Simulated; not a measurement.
# F6K2Ir, a composed functional: a self-consistent calculation at fixed positions

Program: an electronic-structure code (development build), plane waves with its own PAW datasets. The cell is a slab in vacuum. It was generated, and needn't be a real material.

## Input

Lengths are in Å, energies in eV and positions fractional. Keys for the starting density, mixing and convergence are left out.

```yaml
crystal:
  lattice:
    - [10.180492, 0.0, 0.0]
    - [-0.002642, -4.733409, 0.0]
    - [0.0, 0.0, 13.73491]
  atoms:
    - { symbol: F, position: [0.547478, 0.184255, 0.161451] }
    - { symbol: F, position: [0.803384, 0.237664, 0.054506] }
    - { symbol: F, position: [0.287961, 0.259973, 0.049948] }
    - { symbol: F, position: [0.203251, 0.751909, 0.164556] }
    - { symbol: F, position: [0.94273, 0.780246, 0.043953] }
    - { symbol: F, position: [0.460034, 0.746687, 0.06012] }
    - { symbol: K, position: [0.702358, 0.711032, 0.16749] }
    - { symbol: K, position: [0.036732, 0.290279, 0.179548] }
    - { symbol: Ir, position: [0.371572, 0.981134, 0.172994] }
kpoints:
  mp_grid: { grid: [2, 4, 1], shift: [0.0, 0.0, 0.0] }
magnetization:
  spin_polarized: false
scf:
  occupations: { method: fermi_dirac }
  lower_state_search: "off"
hamiltonian:
  pseudopotentials: { kind: paw }
  xc: { exchange: b88, correlation: none }
basis:
  ecutwfc: 420
```

## Result

- Free energy: -19693.9786 eV per cell, -2188.2198 eV per atom (its zero depends on the PAW datasets)
- Energy extrapolated to zero smearing: -19693.7373 eV per cell
- Valence electrons: 77
- k-points at the start of the run: 6
- Spin: not polarised

Electrons near each atom are the smooth valence density's integral over a sphere (radii in Å: F 0.96, K 1.40, Ir 1.40). The spheres may overlap, only waves up to 11 Å⁻¹ are summed, and the values aren't ionic charges.

| Atom | Electrons |
|---|---|
| F 1 | 6.63 |
| F 2 | 6.47 |
| F 3 | 6.47 |
| F 4 | 6.63 |
| F 5 | 6.45 |
| F 6 | 6.52 |
| K 7 | 7.78 |
| K 8 | 7.77 |
| Ir 9 | 15.44 |

Long-wave Fourier components of the smooth valence density, as the integral over the cell of the density times exp(-iG·r), in electrons:

| h k l | d, Å | Re | Im |
|---|---|---|---|
| 0 0 1 | 13.735 | 49.6 | -50.1 |
| 1 0 0 | 10.181 | -9.60 | -9.53 |
| 1 0 1 | 8.179 | -13.2 | 5.00 |
| 1 0 -1 | 8.179 | 4.19 | -12.7 |
| 0 0 2 | 6.867 | -1.62 | -53.4 |
| 1 0 2 | 5.693 | -1.92 | 15.0 |
| 1 0 -2 | 5.693 | 12.4 | -3.01 |
| 2 0 0 | 5.090 | -0.43 | 13.7 |
| 2 0 1 | 4.773 | 3.27 | 12.8 |
| 2 0 -1 | 4.773 | -4.65 | 12.8 |
| 0 1 0 | 4.733 | 13.6 | 2.00 |
| 0 0 3 | 4.578 | -24.7 | -18.6 |
| 0 1 1 | 4.475 | 8.54 | -9.77 |
| 0 1 -1 | 4.475 | 5.31 | 12.1 |

This state isn't known to be the ground state.
